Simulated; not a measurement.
# Cr2F4H2, r2SCAN +U: a self-consistent calculation at fixed positions

Program: an electronic-structure code (development build), plane waves with its own PAW datasets. The cell is a slab in vacuum. It was generated, and needn't be a real material.

## Input

Lengths are in Å, energies in eV and positions fractional. Keys for the starting density, mixing and convergence are left out.

```yaml
crystal:
  lattice:
    - [3.138661, 0.0, 0.0]
    - [-0.106113, -4.554159, 0.0]
    - [0.0, 0.0, 18.155267]
  atoms:
    - { symbol: Cr, position: [0.006732, 0.213196, 0.2118], spin: 3.0 }
    - { symbol: Cr, position: [0.490036, 0.741418, 0.067758], spin: 3.0 }
    - { symbol: F, position: [0.97587, 0.461368, 0.030615] }
    - { symbol: F, position: [0.517734, 0.521842, 0.168975] }
    - { symbol: F, position: [0.01936, 0.993245, 0.115661] }
    - { symbol: F, position: [0.531879, 0.970031, 0.259663] }
    - { symbol: H, position: [0.004298, 0.210048, 0.07538] }
    - { symbol: H, position: [0.511136, 0.762095, 0.21867] }
kpoints:
  mp_grid: { grid: [6, 4, 1], shift: [0.0, 0.0, 0.0] }
magnetization:
  spin_polarized: true
scf:
  occupations: { method: gaussian, width: 0.0207 }
hamiltonian:
  pseudopotentials: { kind: paw }
  xc: r2scan
  hubbard:
    projectors: all-electron-ortho-atomic
    sites: [{ species: Cr, l: d, u_eff: 5.45 }]
basis:
  ecutwfc: 500
```

## Result

- Free energy: -10031.7776 eV per cell, -1253.9722 eV per atom (its zero depends on the PAW datasets)
- Energy extrapolated to zero smearing: -10031.7776 eV per cell
- Valence electrons: 58
- k-points at the start of the run: 14
- Spin: collinear
- Total spin moment of the cell: about 10.0 μB

Electrons near each atom are the smooth valence density's integral over a sphere (radii in Å: Cr 1.40, F 0.96, H 0.66). The spheres may overlap, only waves up to 11 Å⁻¹ are summed, and the values aren't ionic charges. The spin moments are the program's own, from other spheres that don't overlap.

| Atom | Electrons | Spin moment, μB |
|---|---|---|
| Cr 1 | 13.37 | 3.63 |
| Cr 2 | 13.34 | 3.70 |
| F 3 | 6.73 | 0.01 |
| F 4 | 6.76 | 0.03 |
| F 5 | 6.83 | 0.04 |
| F 6 | 6.77 | 0.02 |
| H 7 | 0.58 | 0.01 |
| H 8 | 0.60 | 0.01 |

Long-wave Fourier components of the smooth valence density, as its integral over the cell times exp(-iG·r), in electrons:

| h k l | d, Å | Re | Im |
|---|---|---|---|
| 0 0 1 | 18.155 | 31.9 | -39.4 |
| 0 0 2 | 9.078 | -6.52 | -31.4 |
| 0 0 3 | 6.052 | -8.49 | -4.88 |
| 0 1 0 | 4.554 | 2.26 | 1.07 |
| 0 0 4 | 4.539 | 7.10 | -3.85 |
| 0 1 1 | 4.417 | -8.51 | 0.26 |
| 0 1 -1 | 4.417 | -0.63 | 12.4 |
| 0 1 2 | 4.071 | -6.86 | 14.3 |
| 0 1 -2 | 4.071 | -13.6 | 11.8 |
| 0 1 3 | 3.639 | 12.2 | 13.6 |
| 0 1 -3 | 3.639 | -18.3 | 1.47 |
| 0 0 5 | 3.631 | 4.12 | -16.3 |
| 0 1 4 | 3.215 | 15.6 | -8.49 |
| 0 1 -4 | 3.215 | -15.9 | -5.43 |

This state isn't known to be the ground state.
